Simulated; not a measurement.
# NaSe, Hartree-Fock: a self-consistent calculation at fixed positions

Program: an electronic-structure code (development build), plane waves with its own PAW datasets. The cell is a known structure type with other elements put in, then strained and with its atoms displaced. It was generated, and needn't be a real material.

## Input

Lengths are in Å, energies in eV and positions fractional. Keys for the starting density, mixing and convergence are left out.

```yaml
crystal:
  lattice:
    - [4.071433, 0.053947, 0.032949]
    - [1.56996, 3.825988, -0.006056]
    - [1.562933, 1.037024, 3.549284]
  atoms:
    - { symbol: Na, position: [0.997382, 0.991237, 0.006138] }
    - { symbol: Se, position: [0.501696, 0.480886, 0.505046] }
kpoints:
  mp_grid: { grid: [3, 3, 3], shift: [0, 0, 0] }
magnetization:
  spin_polarized: false
scf:
  occupations: { method: cold, width: 0.0674 }
hamiltonian:
  pseudopotentials: { kind: paw }
  xc: hf
basis:
  ecutwfc: 420
```

## Result

The hybrid ran on the mesh above. Its free energy and density were then corrected to a 5×5×5 mesh, by adding the change that a PBE run showed between the two meshes.

- Free energy: -6907.0690 eV per cell, -3453.5345 eV per atom (its zero depends on the PAW datasets)
- Valence electrons: 25
- k-points at the start of the run: 14
- Spin: not polarised

Electrons near each atom are the smooth valence density's integral over a sphere (radii in Å: Na 1.40, Se 1.40). The spheres may overlap, only waves up to 11 Å⁻¹ are summed, and the values aren't ionic charges.

| Atom | Electrons |
|---|---|
| Na 1 | 8.25 |
| Se 2 | 14.71 |

Long-wave Fourier components of the smooth valence density, as its integral over the cell times exp(-iG·r), in electrons:

| h k l | d, Å | Re | Im |
|---|---|---|---|
| 0 1 0 | 3.662 | -4.85 | -1.06 |
| 1 0 0 | 3.582 | -4.89 | 0.24 |
| 0 0 1 | 3.542 | -4.92 | 0.11 |
| 1 1 1 | 3.141 | -4.44 | -0.65 |
| 1 1 0 | 3.020 | 17.4 | 1.66 |
| 1 0 1 | 2.995 | 17.5 | -0.61 |
| 0 1 1 | 2.982 | 17.4 | 1.06 |
| 1 -1 0 | 2.263 | 14.2 | -1.33 |
| 0 1 -1 | 2.258 | 14.2 | 1.83 |
| 1 0 -1 | 2.215 | 14.2 | 0.49 |
| 1 2 1 | 2.040 | 13.2 | 2.03 |
| 2 1 1 | 2.016 | 13.3 | 0.80 |
| 1 1 2 | 1.990 | 13.3 | 0.34 |
| 1 -1 1 | 1.922 | -1.99 | 0.78 |

A later search on this cell and these settings reached a lower state, so the state above isn't the ground state.
